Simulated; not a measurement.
# Yb2, a composed functional: a self-consistent calculation at fixed positions

Program: an electronic-structure code (development build), plane waves with its own PAW datasets. The cell is a known structure type with other elements put in, at an estimated volume. It was generated, and needn't be a real material.

## Input

Lengths are in Å, energies in eV and positions fractional. Keys for the starting density, mixing and convergence are left out.

```yaml
crystal:
  lattice:
    - [3.45602, 0.0, 0.0]
    - [-1.72801, 2.993004, 0.0]
    - [0.0, 0.0, 5.46437]
  atoms:
    - { symbol: Yb, position: [0.33333, 0.66667, 0.25] }
    - { symbol: Yb, position: [0.66666, 0.33333, 0.75] }
kpoints:
  mp_grid: { grid: [6, 6, 4], shift: [0.0, 0.0, 0.5] }
magnetization:
  spin_polarized: false
scf:
  occupations: { method: fermi_dirac, width: 0.0376 }
  lower_state_search: standard
hamiltonian:
  pseudopotentials: { kind: paw }
  xc: { exchange: r2scan, correlation: pbe }
basis:
  ecutwfc: 500
```

## Result

- Free energy: -27606.6662 eV per cell, -13803.3331 eV per atom (its zero depends on the PAW datasets)
- Energy extrapolated to zero smearing: -27606.6605 eV per cell
- Valence electrons: 48
- k-points at the start of the run: 14
- Spin: not polarised

Electrons near each atom are the smooth valence density's integral over a sphere (radii in Å: Yb 1.40). The spheres may overlap, only waves up to 11 Å⁻¹ are summed, and the values aren't ionic charges.

| Atom | Electrons |
|---|---|
| Yb 1 | 22.09 |
| Yb 2 | 22.09 |

Long-wave Fourier components of the smooth valence density, as its integral over the cell times exp(-iG·r), in electrons:

| h k l | d, Å | Re | Im |
|---|---|---|---|
| 0 1 0 | 2.993 | -16.3 | 0.00 |
| 1 0 0 | 2.993 | -16.3 | 0.00 |
| 1 -1 0 | 2.993 | -16.3 | 0.00 |
| 0 0 2 | 2.732 | -30.9 | 0.00 |
| 0 1 1 | 2.625 | 26.1 | 0.00 |
| 0 1 -1 | 2.625 | -26.1 | 0.00 |
| 1 0 1 | 2.625 | -26.1 | 0.00 |
| 1 0 -1 | 2.625 | 26.1 | 0.00 |
| 1 -1 1 | 2.625 | 26.1 | 0.00 |
| 1 -1 -1 | 2.625 | -26.1 | 0.00 |
| 0 1 2 | 2.018 | 12.1 | 0.00 |
| 0 1 -2 | 2.018 | 12.1 | 0.00 |
| 1 0 2 | 2.018 | 12.1 | 0.00 |
| 1 0 -2 | 2.018 | 12.1 | 0.00 |

This state isn't known to be the ground state.
